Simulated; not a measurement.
# FeF6Rb2Na, a composed functional +U: a self-consistent calculation at fixed positions

Program: an electronic-structure code (development build), plane waves with its own PAW datasets. The cell matches entry 1518172 of the Crystallography Open Database, at 1.000 times its volume per atom.

## Input

Lengths are in Å, energies in eV and positions fractional. Keys for the starting density, mixing and convergence are left out.

```yaml
crystal:
  lattice:
    - [0.0, 4.23138725, 4.23138725]
    - [4.23138725, 0.0, 4.23138725]
    - [4.23138725, 4.23138725, 0.0]
  atoms:
    - { symbol: Fe, position: [0.0, 0.0, 0.0] }
    - { symbol: F, position: [0.7716, 0.2284, 0.2284] }
    - { symbol: F, position: [0.2284, 0.7716, 0.2284] }
    - { symbol: F, position: [0.2284, 0.7716, 0.7716] }
    - { symbol: F, position: [0.7716, 0.2284, 0.7716] }
    - { symbol: F, position: [0.2284, 0.2284, 0.7716] }
    - { symbol: F, position: [0.7716, 0.7716, 0.2284] }
    - { symbol: Rb, position: [0.25, 0.25, 0.25] }
    - { symbol: Rb, position: [0.75, 0.75, 0.75] }
    - { symbol: Na, position: [0.5, 0.5, 0.5] }
kpoints:
  mp_grid: { grid: [4, 4, 4], shift: [0.0, 0.0, 0.0] }
magnetization:
  spin_polarized: false
scf:
  occupations: { method: fermi_dirac }
  lower_state_search: "off"
hamiltonian:
  pseudopotentials: { kind: paw }
  xc: { exchange: slater, correlation: vwn5 }
  hubbard:
    projectors: all-electron-ortho-atomic
    sites: [{ species: Fe, l: d, u_eff: 3.41 }]
basis:
  ecutwfc: 420
```

## Result

- Free energy: -16998.1848 eV per cell, -1699.8185 eV per atom (its zero depends on the PAW datasets)
- Energy extrapolated to zero smearing: -16998.0533 eV per cell
- Valence electrons: 85
- k-points at the start of the run: 8
- Spin: not polarised

Electrons near each atom are the smooth valence density's integral over a sphere (radii in Å: Fe 1.40, F 0.96, Rb 1.40, Na 1.40). The spheres may overlap, only waves up to 11 Å⁻¹ are summed, and the values aren't ionic charges.

| Atom | Electrons |
|---|---|
| Fe 1 | 16.37 |
| F 2 | 6.66 |
| F 3 | 6.66 |
| F 4 | 6.66 |
| F 5 | 6.66 |
| F 6 | 6.66 |
| F 7 | 6.66 |
| Rb 8 | 7.45 |
| Rb 9 | 7.45 |
| Na 10 | 8.40 |

Eigenvalues of the Hubbard occupation matrices (for one spin):

- Fe 1 3d: 0.24 0.24 0.88 0.88 0.88

Long-wave Fourier components of the smooth valence density, as its integral over the cell times exp(-iG·r), in electrons:

| h k l | d, Å | Re | Im |
|---|---|---|---|
| 0 0 1 | 4.886 | 11.1 | 0.00 |
| 0 1 0 | 4.886 | 11.1 | 0.00 |
| 1 0 0 | 4.886 | 11.1 | 0.00 |
| 1 1 1 | 4.886 | 11.1 | 0.00 |
| 0 1 1 | 4.231 | 21.7 | 0.00 |
| 1 0 1 | 4.231 | 21.7 | 0.00 |
| 1 1 0 | 4.231 | 21.7 | 0.00 |
| 0 1 -1 | 2.992 | 16.0 | 0.00 |
| 1 0 -1 | 2.992 | 16.0 | 0.00 |
| 1 1 2 | 2.992 | 16.0 | 0.00 |
| 1 2 1 | 2.992 | 16.0 | 0.00 |
| 1 -1 0 | 2.992 | 16.0 | 0.00 |
| 2 1 1 | 2.992 | 16.0 | 0.00 |
| 0 1 2 | 2.552 | 2.73 | 0.00 |

A later search on this cell and these settings reached a state 4.0 meV per atom lower, so the state above isn't the ground state.
